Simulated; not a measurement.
# Ir2Se2, PBE with spin-orbit coupling: a self-consistent calculation at fixed positions

Program: an electronic-structure code (development build), plane waves with its own PAW datasets. The cell is a known structure type with other elements put in, at an estimated volume. It was generated, and needn't be a real material.

## Input

Lengths are in Å, energies in eV and positions fractional. Keys for the starting density, mixing and convergence are left out.

```yaml
crystal:
  lattice:
    - [4.01129543, 0.0, 0.0]
    - [-2.00564771, 3.4738879, 0.0]
    - [0.0, 0.0, 6.56957501]
  atoms:
    - { symbol: Ir, position: [0.3333, 0.6667, 0.0], spin: 1, spin_axis: [0.0, 0.0, 1.0] }
    - { symbol: Ir, position: [0.6666, 0.3333, 0.5], spin: 1, spin_axis: [0.0, 0.0, 1.0] }
    - { symbol: Se, position: [0.3333, 0.6667, 0.3748] }
    - { symbol: Se, position: [0.6666, 0.3333, 0.8748] }
kpoints:
  mp_grid: { grid: [5, 5, 3], shift: [0.0, 0.0, 0.5] }
magnetization:
  noncollinear: true
  spin_orbit: true
scf:
  occupations: { method: fermi_dirac }
hamiltonian:
  pseudopotentials: { kind: paw_fr }
  xc: pbe
basis:
  ecutwfc: 420
```

## Result

- Free energy: -34871.4236 eV per cell, -8717.8559 eV per atom (its zero depends on the PAW datasets)
- Energy extrapolated to zero smearing: -34871.3549 eV per cell
- Valence electrons: 66
- k-points at the start of the run: 22
- Spin: spinor wavefunctions, with every site's spin moment under 0.01 μB

Electrons near each atom are the smooth valence density's integral over a sphere (radii in Å: Ir 1.40, Se 1.40). The spheres may overlap, only waves up to 11 Å⁻¹ are summed, and the values aren't ionic charges.

| Atom | Electrons |
|---|---|
| Ir 1 | 15.94 |
| Ir 2 | 15.94 |
| Se 3 | 15.26 |
| Se 4 | 15.26 |

Long-wave Fourier components of the smooth valence density, as its integral over the cell times exp(-iG·r), in electrons:

| h k l | d, Å | Re | Im |
|---|---|---|---|
| 0 1 0 | 3.474 | -23.0 | 0.00 |
| 1 -1 0 | 3.474 | -23.0 | -0.01 |
| 1 0 0 | 3.474 | -23.0 | -0.01 |
| 0 0 2 | 3.285 | 21.5 | 22.8 |
| 0 1 1 | 3.071 | 13.4 | 4.18 |
| 0 1 -1 | 3.071 | -13.4 | 4.18 |
| 1 -1 1 | 3.071 | 13.4 | 4.19 |
| 1 -1 -1 | 3.071 | -13.4 | 4.18 |
| 1 0 1 | 3.071 | -13.4 | -4.19 |
| 1 0 -1 | 3.071 | 13.4 | -4.18 |
| 0 1 2 | 2.387 | -7.57 | -9.12 |
| 0 1 -2 | 2.387 | -7.57 | 9.12 |
| 1 0 2 | 2.387 | -7.57 | -9.13 |
| 1 0 -2 | 2.387 | -7.57 | 9.12 |

This state isn't known to be the ground state.
